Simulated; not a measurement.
# CsF6Bi, PBE: a self-consistent calculation at fixed positions

Program: an electronic-structure code (development build), plane waves with its own PAW datasets. The cell is disordered. It was generated, and needn't be a real material.

## Input

Lengths are in Å, energies in eV and positions fractional. Keys for the starting density, mixing and convergence are left out.

```yaml
crystal:
  lattice:
    - [5.313139, -0.458137, -1.139702]
    - [0.372459, 6.373546, -0.502794]
    - [3.607592, -0.869083, 4.207805]
  atoms:
    - { symbol: Cs, position: [0.322161, 0.371648, 0.610202] }
    - { symbol: F, position: [0.206065, 0.883894, 0.695466] }
    - { symbol: F, position: [0.235942, 0.115913, 0.099568] }
    - { symbol: F, position: [0.811594, 0.642868, 0.202879] }
    - { symbol: F, position: [0.258243, 0.643147, 0.195647] }
    - { symbol: F, position: [0.646257, 0.520862, 0.967468] }
    - { symbol: F, position: [0.988621, 0.419623, 0.276655] }
    - { symbol: Bi, position: [0.76821, 0.906871, 0.63162] }
kpoints:
  mp_grid: { grid: [4, 3, 4], shift: [0.5, 0.5, 0.0] }
magnetization:
  spin_polarized: false
scf:
  occupations: { method: fermi_dirac }
  lower_state_search: "off"
hamiltonian:
  pseudopotentials: { kind: paw }
  xc: pbe
basis:
  ecutwfc: 420
```

## Result

- Free energy: -22908.4581 eV per cell, -2863.5573 eV per atom (its zero depends on the PAW datasets)
- Energy extrapolated to zero smearing: -22908.3094 eV per cell
- Valence electrons: 66
- k-points at the start of the run: 24
- Spin: not polarised

Electrons near each atom are the smooth valence density's integral over a sphere (radii in Å: Cs 1.40, F 0.96, Bi 1.40). The spheres may overlap, only waves up to 11 Å⁻¹ are summed, and the values aren't ionic charges.

| Atom | Electrons |
|---|---|
| Cs 1 | 6.68 |
| F 2 | 6.57 |
| F 3 | 6.51 |
| F 4 | 6.49 |
| F 5 | 6.47 |
| F 6 | 6.48 |
| F 7 | 6.46 |
| Bi 8 | 12.19 |

Long-wave Fourier components of the smooth valence density, as the integral over the cell of the density times exp(-iG·r), in electrons:

| h k l | d, Å | Re | Im |
|---|---|---|---|
| 0 1 0 | 6.281 | -5.27 | 9.99 |
| 0 0 1 | 4.819 | 0.64 | -3.31 |
| 1 0 0 | 4.758 | 5.69 | -2.05 |
| 1 0 1 | 4.734 | -6.86 | -10.4 |
| 0 1 -1 | 4.243 | -6.25 | -18.6 |
| 1 -1 1 | 3.989 | -0.11 | -2.56 |
| 1 1 0 | 3.960 | -7.34 | -2.09 |
| 1 -1 0 | 3.645 | 8.87 | -4.38 |
| 1 1 1 | 3.602 | -5.73 | -5.79 |
| 0 1 1 | 3.508 | -9.85 | 14.3 |
| 0 2 0 | 3.141 | 10.0 | 3.39 |
| 0 2 -1 | 2.902 | 22.2 | -21.3 |
| 1 0 -1 | 2.775 | -0.32 | 4.29 |
| 1 0 2 | 2.761 | -15.8 | 3.02 |

This state isn't known to be the ground state.
